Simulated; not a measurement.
# Sn2Lu2Tl2, HSE06: a self-consistent calculation at fixed positions

Program: an electronic-structure code (development build), plane waves with its own PAW datasets. The cell is a known structure type with other elements put in, at an estimated volume. It was generated, and needn't be a real material.

## Input

Lengths are in Å, energies in eV and positions fractional. Keys for the starting density, mixing and convergence are left out.

```yaml
crystal:
  lattice:
    - [4.833657, 0.0, 0.0]
    - [-2.416829, 4.186073, 0.0]
    - [0.0, 0.0, 7.541966]
  atoms:
    - { symbol: Sn, position: [0.3333, 0.6667, 0.279] }
    - { symbol: Sn, position: [0.6666, 0.3333, 0.779] }
    - { symbol: Lu, position: [0.0, 0.0, 0.0] }
    - { symbol: Lu, position: [0.0, 0.0, 0.5] }
    - { symbol: Tl, position: [0.3333, 0.6667, 0.685] }
    - { symbol: Tl, position: [0.6666, 0.3333, 0.185] }
kpoints:
  mp_grid: { grid: [3, 3, 1], shift: [0, 0, 0] }
magnetization:
  spin_polarized: false
scf:
  occupations: { method: gaussian, width: 0.0854 }
hamiltonian:
  pseudopotentials: { kind: paw }
  xc: hse06
basis:
  ecutwfc: 420
```

## Result

The hybrid ran on the mesh above. Its free energy and density were then corrected to a 4×4×3 mesh, by adding the change that a PBE run showed between the two meshes.

- Free energy: -64416.7664 eV per cell, -10736.1277 eV per atom (its zero depends on the PAW datasets)
- Valence electrons: 104
- k-points at the start of the run: 4
- Spin: not polarised

Electrons near each atom are the smooth valence density's integral over a sphere (radii in Å: Sn 1.40, Lu 1.40, Tl 1.40). The spheres may overlap, only waves up to 11 Å⁻¹ are summed, and the values aren't ionic charges.

| Atom | Electrons |
|---|---|
| Sn 1 | 12.35 |
| Sn 2 | 12.35 |
| Lu 3 | 22.75 |
| Lu 4 | 22.75 |
| Tl 5 | 11.51 |
| Tl 6 | 11.51 |

Long-wave Fourier components of the smooth valence density, as its integral over the cell times exp(-iG·r), in electrons:

| h k l | d, Å | Re | Im |
|---|---|---|---|
| 0 1 0 | 4.186 | 20.6 | 0.00 |
| 1 -1 0 | 4.186 | 20.6 | -0.01 |
| 1 0 0 | 4.186 | 20.6 | -0.01 |
| 0 0 2 | 3.771 | 8.47 | -5.54 |
| 0 1 1 | 3.660 | 2.94 | -8.69 |
| 0 1 -1 | 3.660 | -2.94 | -8.69 |
| 1 -1 1 | 3.660 | 2.95 | -8.69 |
| 1 -1 -1 | 3.660 | -2.94 | -8.69 |
| 1 0 1 | 3.660 | -2.95 | 8.69 |
| 1 0 -1 | 3.660 | 2.94 | 8.69 |
| 0 1 2 | 2.802 | 44.2 | 1.93 |
| 0 1 -2 | 2.802 | 44.2 | -1.93 |
| 1 -1 2 | 2.802 | 44.2 | 1.93 |
| 1 -1 -2 | 2.802 | 44.2 | -1.93 |

This state isn't known to be the ground state.
